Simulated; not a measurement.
# Y4Sr2O8, r2SCAN: a self-consistent calculation at fixed positions

Program: an electronic-structure code (development build), plane waves with its own PAW datasets. The cell is disordered. It was generated, and needn't be a real material.

## Input

Lengths are in Å, energies in eV and positions fractional. Keys for the starting density, mixing and convergence are left out.

```yaml
crystal:
  lattice:
    - [6.260073, 1.495404, 0.745039]
    - [0.437075, 6.230877, 0.566341]
    - [-0.671149, 0.291541, 6.375168]
  atoms:
    - { symbol: "Y", position: [0.384898, 0.055188, 0.934649] }
    - { symbol: "Y", position: [0.004808, 0.51758, 0.756139] }
    - { symbol: "Y", position: [0.22789, 0.365515, 0.312556] }
    - { symbol: "Y", position: [0.663172, 0.971126, 0.504868] }
    - { symbol: Sr, position: [0.660821, 0.574317, 0.212486] }
    - { symbol: Sr, position: [0.18735, 0.863792, 0.421503] }
    - { symbol: O, position: [0.717705, 0.165936, 0.832816] }
    - { symbol: O, position: [0.645373, 0.528977, 0.609084] }
    - { symbol: O, position: [0.35172, 0.553542, 0.988577] }
    - { symbol: O, position: [0.211351, 0.784791, 0.816168] }
    - { symbol: O, position: [0.933807, 0.922644, 0.812749] }
    - { symbol: O, position: [0.98516, 0.699612, 0.085965] }
    - { symbol: O, position: [0.583763, 0.68047, 0.821521] }
    - { symbol: O, position: [0.952675, 0.202345, 0.183222] }
kpoints:
  mp_grid: { grid: [3, 3, 3], shift: [0.5, 0.5, 0.0] }
magnetization:
  spin_polarized: false
scf:
  occupations: { method: cold, width: 0.0269 }
  lower_state_search: "off"
hamiltonian:
  pseudopotentials: { kind: paw }
  xc: r2scan
basis:
  ecutwfc: 500
```

## Result

- Free energy: -27087.4988 eV per cell, -1934.8213 eV per atom (its zero depends on the PAW datasets)
- Energy extrapolated to zero smearing: -27087.4988 eV per cell
- Valence electrons: 112
- k-points at the start of the run: 14
- Spin: not polarised

Electrons near each atom are the smooth valence density's integral over a sphere (radii in Å: Y 1.40, Sr 1.40, O 0.95). The spheres may overlap, only waves up to 11 Å⁻¹ are summed, and the values aren't ionic charges.

| Atom | Electrons |
|---|---|
| Y 1 | 8.77 |
| Y 2 | 8.76 |
| Y 3 | 8.92 |
| Y 4 | 8.79 |
| Sr 5 | 8.16 |
| Sr 6 | 8.17 |
| O 7 | 5.42 |
| O 8 | 5.46 |
| O 9 | 5.49 |
| O 10 | 5.51 |
| O 11 | 5.43 |
| O 12 | 5.52 |
| O 13 | 5.51 |
| O 14 | 5.51 |

Long-wave Fourier components of the smooth valence density, as its integral over the cell times exp(-iG·r), in electrons:

| h k l | d, Å | Re | Im |
|---|---|---|---|
| 0 0 1 | 6.364 | 9.32 | 9.01 |
| 1 0 0 | 6.165 | 2.52 | -0.50 |
| 0 1 0 | 5.921 | -3.82 | 13.5 |
| 1 1 0 | 5.128 | 0.12 | 0.56 |
| 0 1 1 | 4.637 | -13.6 | 6.19 |
| 1 0 -1 | 4.465 | 8.55 | -1.82 |
| 1 0 1 | 4.392 | -5.54 | -7.94 |
| 1 1 1 | 4.194 | -2.10 | 4.37 |
| 0 1 -1 | 4.085 | 6.01 | -3.89 |
| 1 1 -1 | 3.818 | 7.14 | -1.97 |
| 1 -1 0 | 3.736 | -1.33 | -0.39 |
| 1 -1 -1 | 3.356 | -5.46 | 8.33 |
| 0 0 2 | 3.182 | -8.87 | 12.0 |
| 2 1 0 | 3.160 | 6.71 | 11.3 |

This state isn't known to be the ground state.
